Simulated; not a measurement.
# InSiTe3, PBE with spin-orbit coupling: a self-consistent calculation at fixed positions

Program: an electronic-structure code (development build), plane waves with its own PAW datasets. The cell is strained, with displaced atoms. It was generated, and needn't be a real material.

## Input

Lengths are in Å, energies in eV and positions fractional. Keys for the starting density, mixing and convergence are left out.

```yaml
crystal:
  lattice:
    - [3.602056, 6.236721, -0.019508]
    - [-3.592262, 6.231066, -0.022139]
    - [0.002652, -0.024247, 7.33458]
  atoms:
    - { symbol: In, position: [0.311759, 0.339718, 0.468076] }
    - { symbol: Si, position: [0.041134, 0.038982, 0.335128] }
    - { symbol: Te, position: [0.031808, 0.674897, 0.270975] }
    - { symbol: Te, position: [0.384538, 0.967245, 0.252855] }
    - { symbol: Te, position: [0.62653, 0.329654, 0.199491] }
kpoints:
  mp_grid: { grid: [3, 3, 3], shift: [0.0, 0.5, 0.5] }
magnetization:
  noncollinear: true
  spin_orbit: true
scf:
  occupations: { method: fermi_dirac }
hamiltonian:
  pseudopotentials: { kind: paw_fr }
  xc: pbe
basis:
  ecutwfc: 420
```

## Result

- Free energy: -27181.4919 eV per cell, -5436.2984 eV per atom (its zero depends on the PAW datasets)
- Energy extrapolated to zero smearing: -27181.4229 eV per cell
- Valence electrons: 65
- k-points at the start of the run: 14
- Spin: spinor wavefunctions, with every site's spin moment under 0.01 μB

Electrons near each atom are the smooth valence density's integral over a sphere (radii in Å: In 1.40, Si 1.40, Te 1.40). The spheres may overlap, only waves up to 11 Å⁻¹ are summed, and the values aren't ionic charges.

| Atom | Electrons |
|---|---|
| In 1 | 11.41 |
| Si 2 | 3.12 |
| Te 3 | 14.08 |
| Te 4 | 14.14 |
| Te 5 | 13.96 |

Long-wave Fourier components of the smooth valence density, as the integral over the cell of the density times exp(-iG·r), in electrons:

| h k l | d, Å | Re | Im |
|---|---|---|---|
| 0 0 1 | 7.335 | -10.6 | -47.4 |
| 1 0 0 | 6.236 | -7.91 | -13.0 |
| 1 1 0 | 6.234 | -2.55 | 13.7 |
| 0 1 0 | 6.227 | -2.55 | -7.05 |
| 1 1 -1 | 4.766 | 3.20 | -6.59 |
| 1 0 -1 | 4.757 | 3.15 | 8.29 |
| 0 1 -1 | 4.756 | 1.80 | 5.31 |
| 1 0 1 | 4.744 | -6.20 | 17.1 |
| 0 1 1 | 4.738 | 3.79 | 1.87 |
| 1 1 1 | 4.734 | 14.9 | -9.05 |
| 0 0 2 | 3.667 | -23.0 | 1.77 |
| 2 1 0 | 3.601 | -1.56 | 27.9 |
| 1 -1 0 | 3.597 | -9.16 | -22.8 |
| 1 2 0 | 3.596 | -5.10 | -28.1 |

This state isn't known to be the ground state.
